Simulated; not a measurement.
# Zr2Si2O8, PBE: a self-consistent calculation at fixed positions

Program: an electronic-structure code (development build), plane waves with its own PAW datasets. The cell is disordered. It was generated, and needn't be a real material.

## Input

Lengths are in Å, energies in eV and positions fractional. Keys for the starting density, mixing and convergence are left out.

```yaml
crystal:
  lattice:
    - [5.335441, 0.391794, -0.525797]
    - [1.149512, 4.553495, 0.461443]
    - [0.588445, 0.329756, 5.459832]
  atoms:
    - { symbol: Zr, position: [0.93591, 0.315233, 0.499398] }
    - { symbol: Zr, position: [0.587983, 0.888701, 0.725241] }
    - { symbol: Si, position: [0.091876, 0.811832, 0.903854] }
    - { symbol: Si, position: [0.480969, 0.535485, 0.155038] }
    - { symbol: O, position: [0.12226, 0.102204, 0.130809] }
    - { symbol: O, position: [0.769113, 0.241961, 0.923596] }
    - { symbol: O, position: [0.115297, 0.716267, 0.282302] }
    - { symbol: O, position: [0.924429, 0.476612, 0.031681] }
    - { symbol: O, position: [0.258845, 0.379108, 0.78936] }
    - { symbol: O, position: [0.779788, 0.81142, 0.209579] }
    - { symbol: O, position: [0.424344, 0.932068, 0.294126] }
    - { symbol: O, position: [0.239145, 0.70988, 0.574491] }
kpoints:
  mp_grid: { grid: [4, 4, 4], shift: [0.0, 0.0, 0.5] }
magnetization:
  spin_polarized: false
scf:
  occupations: { method: fermi_dirac }
  lower_state_search: "off"
hamiltonian:
  pseudopotentials: { kind: paw }
  xc: pbe
basis:
  ecutwfc: 420
```

## Result

- Free energy: -14155.2091 eV per cell, -1179.6008 eV per atom (its zero depends on the PAW datasets)
- Energy extrapolated to zero smearing: -14155.0823 eV per cell
- Valence electrons: 80
- k-points at the start of the run: 32
- Spin: not polarised

Electrons near each atom are the smooth valence density's integral over a sphere (radii in Å: Zr 1.40, Si 1.40, O 0.95). The spheres may overlap, only waves up to 11 Å⁻¹ are summed, and the values aren't ionic charges.

| Atom | Electrons |
|---|---|
| Zr 1 | 9.78 |
| Zr 2 | 9.87 |
| Si 3 | 3.88 |
| Si 4 | 3.37 |
| O 5 | 5.51 |
| O 6 | 5.51 |
| O 7 | 5.61 |
| O 8 | 5.56 |
| O 9 | 5.49 |
| O 10 | 5.46 |
| O 11 | 5.49 |
| O 12 | 5.52 |

Long-wave Fourier components of the smooth valence density, as the integral over the cell of the density times exp(-iG·r), in electrons:

| h k l | d, Å | Re | Im |
|---|---|---|---|
| 0 0 1 | 5.405 | 2.14 | -2.14 |
| 1 0 0 | 5.119 | 9.64 | -0.75 |
| 0 1 0 | 4.420 | 1.59 | 4.53 |
| 1 1 0 | 4.004 | -5.80 | -7.51 |
| 1 0 -1 | 3.801 | 3.24 | 12.9 |
| 0 1 1 | 3.783 | 6.32 | -8.47 |
| 1 0 1 | 3.638 | 0.69 | -1.91 |
| 1 1 1 | 3.445 | -6.27 | 0.46 |
| 0 1 -1 | 3.147 | -7.20 | -1.38 |
| 1 1 -1 | 3.029 | 2.28 | 1.74 |
| 1 -1 0 | 2.932 | -13.9 | 9.39 |
| 1 -1 -1 | 2.754 | 17.0 | -3.15 |
| 0 0 2 | 2.703 | -6.10 | -3.12 |
| 2 1 0 | 2.583 | 9.07 | -7.96 |

This state isn't known to be the ground state.
